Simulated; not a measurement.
# O2Ag, a composed functional: a self-consistent calculation at fixed positions

Program: an electronic-structure code (development build), plane waves with its own PAW datasets. The cell is a known structure type with other elements put in, then strained and with its atoms displaced. It was generated, and needn't be a real material.

## Input

Lengths are in Å, energies in eV and positions fractional. Keys for the starting density, mixing and convergence are left out.

```yaml
crystal:
  lattice:
    - [0.005933, 2.695655, 2.747818]
    - [2.809173, -0.055116, 2.808868]
    - [2.793778, 2.741309, -0.039721]
  atoms:
    - { symbol: O, position: [0.266971, 0.24405, 0.235936] }
    - { symbol: O, position: [0.751328, 0.750283, 0.736117] }
    - { symbol: Ag, position: [0.994602, 0.994397, 0.00482] }
kpoints:
  mp_grid: { grid: [6, 6, 6], shift: [0.0, 0.0, 0.5] }
magnetization:
  spin_polarized: false
scf:
  occupations: { method: gaussian, width: 0.2197 }
  lower_state_search: "off"
hamiltonian:
  pseudopotentials: { kind: paw }
  xc:
    exchange: { pbe: { weight: 1.0, kappa: 1.023, mu: 0.1082 } }
    correlation: pbe
basis:
  ecutwfc: 420
```

## Result

- Free energy: -8610.7261 eV per cell, -2870.2420 eV per atom (its zero depends on the PAW datasets)
- Energy extrapolated to zero smearing: -8610.6485 eV per cell
- Valence electrons: 31
- k-points at the start of the run: 108
- Spin: not polarised

Electrons near each atom are the smooth valence density's integral over a sphere (radii in Å: O 0.95, Ag 1.40). The spheres may overlap, only waves up to 11 Å⁻¹ are summed, and the values aren't ionic charges.

| Atom | Electrons |
|---|---|
| O 1 | 5.27 |
| O 2 | 5.27 |
| Ag 3 | 17.69 |

Long-wave Fourier components of the smooth valence density, as its integral over the cell times exp(-iG·r), in electrons:

| h k l | d, Å | Re | Im |
|---|---|---|---|
| 0 1 0 | 3.261 | 13.3 | 0.46 |
| 0 0 1 | 3.238 | 13.1 | -0.39 |
| 1 1 1 | 3.176 | 13.2 | 0.52 |
| 1 0 0 | 3.167 | 12.5 | 0.45 |
| 0 1 1 | 2.798 | 3.68 | -0.81 |
| 1 1 0 | 2.797 | 3.61 | 1.15 |
| 1 0 1 | 2.745 | 3.59 | -0.20 |
| 0 1 -1 | 1.996 | 14.0 | 0.15 |
| 1 2 1 | 1.986 | 13.9 | 0.98 |
| 1 0 -1 | 1.971 | 13.7 | -0.28 |
| 1 -1 0 | 1.963 | 13.7 | -0.43 |
| 1 1 2 | 1.956 | 13.6 | 0.82 |
| 2 1 1 | 1.924 | 13.3 | 0.53 |
| 1 2 0 | 1.705 | 6.51 | 0.68 |

This state isn't known to be the ground state.
